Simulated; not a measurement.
# MgF6Cr, HSE06: a self-consistent calculation at fixed positions

Program: an electronic-structure code (development build), plane waves with its own PAW datasets. The cell is a known structure type with other elements put in, at an estimated volume. It was generated, and needn't be a real material.

## Input

Lengths are in Å, energies in eV and positions fractional. Keys for the starting density, mixing and convergence are left out.

```yaml
crystal:
  lattice:
    - [3.403064, 1.964759, 2.209577]
    - [-3.403064, 1.964759, 2.209577]
    - [0.0, -3.929518, 2.209577]
  atoms:
    - { symbol: Mg, position: [0.5, 0.5, 0.5] }
    - { symbol: F, position: [0.26, 0.897, 0.26] }
    - { symbol: F, position: [0.26, 0.26, 0.897] }
    - { symbol: F, position: [0.897, 0.26, 0.26] }
    - { symbol: F, position: [0.74, 0.103, 0.74] }
    - { symbol: F, position: [0.103, 0.74, 0.74] }
    - { symbol: F, position: [0.74, 0.74, 0.103] }
    - { symbol: Cr, position: [0.0, 0.0, 0.0] }
kpoints:
  mp_grid: { grid: [3, 3, 3], shift: [0, 0, 0] }
magnetization:
  spin_polarized: false
scf:
  occupations: { method: fermi_dirac }
hamiltonian:
  pseudopotentials: { kind: paw }
  xc: hse06
basis:
  ecutwfc: 420
```

## Result

The hybrid ran on the mesh above. Its free energy and density were then corrected to a 4×4×4 mesh, by adding the change that a PBE run showed between the two meshes.

- Free energy: -10150.2835 eV per cell, -1268.7854 eV per atom (its zero depends on the PAW datasets)
- Valence electrons: 66
- k-points at the start of the run: 6
- Spin: not polarised

Electrons near each atom are the smooth valence density's integral over a sphere (radii in Å: Mg 1.40, F 0.96, Cr 1.40). The spheres may overlap, only waves up to 11 Å⁻¹ are summed, and the values aren't ionic charges.

| Atom | Electrons |
|---|---|
| Mg 1 | 8.27 |
| F 2 | 6.84 |
| F 3 | 6.84 |
| F 4 | 6.84 |
| F 5 | 6.84 |
| F 6 | 6.84 |
| F 7 | 6.84 |
| Cr 8 | 17.83 |

Long-wave Fourier components of the smooth valence density, as its integral over the cell times exp(-iG·r), in electrons:

| h k l | d, Å | Re | Im |
|---|---|---|---|
| 0 0 1 | 4.405 | 11.7 | 0.00 |
| 0 1 0 | 4.405 | 11.7 | 0.00 |
| 1 0 0 | 4.405 | 11.7 | 0.00 |
| 0 1 -1 | 3.403 | 13.5 | 0.00 |
| 1 0 -1 | 3.403 | 13.5 | 0.00 |
| 1 -1 0 | 3.403 | 13.5 | 0.00 |
| 0 1 1 | 2.889 | 16.8 | 0.00 |
| 1 0 1 | 2.889 | 16.8 | 0.00 |
| 1 1 0 | 2.889 | 16.8 | 0.00 |
| 1 1 -1 | 2.693 | 11.0 | 0.00 |
| 1 -1 1 | 2.693 | 11.0 | 0.00 |
| 1 -1 -1 | 2.693 | 11.0 | 0.00 |
| 1 1 1 | 2.210 | -22.2 | 0.00 |
| 0 0 2 | 2.202 | -1.89 | 0.00 |

This state isn't known to be the ground state.
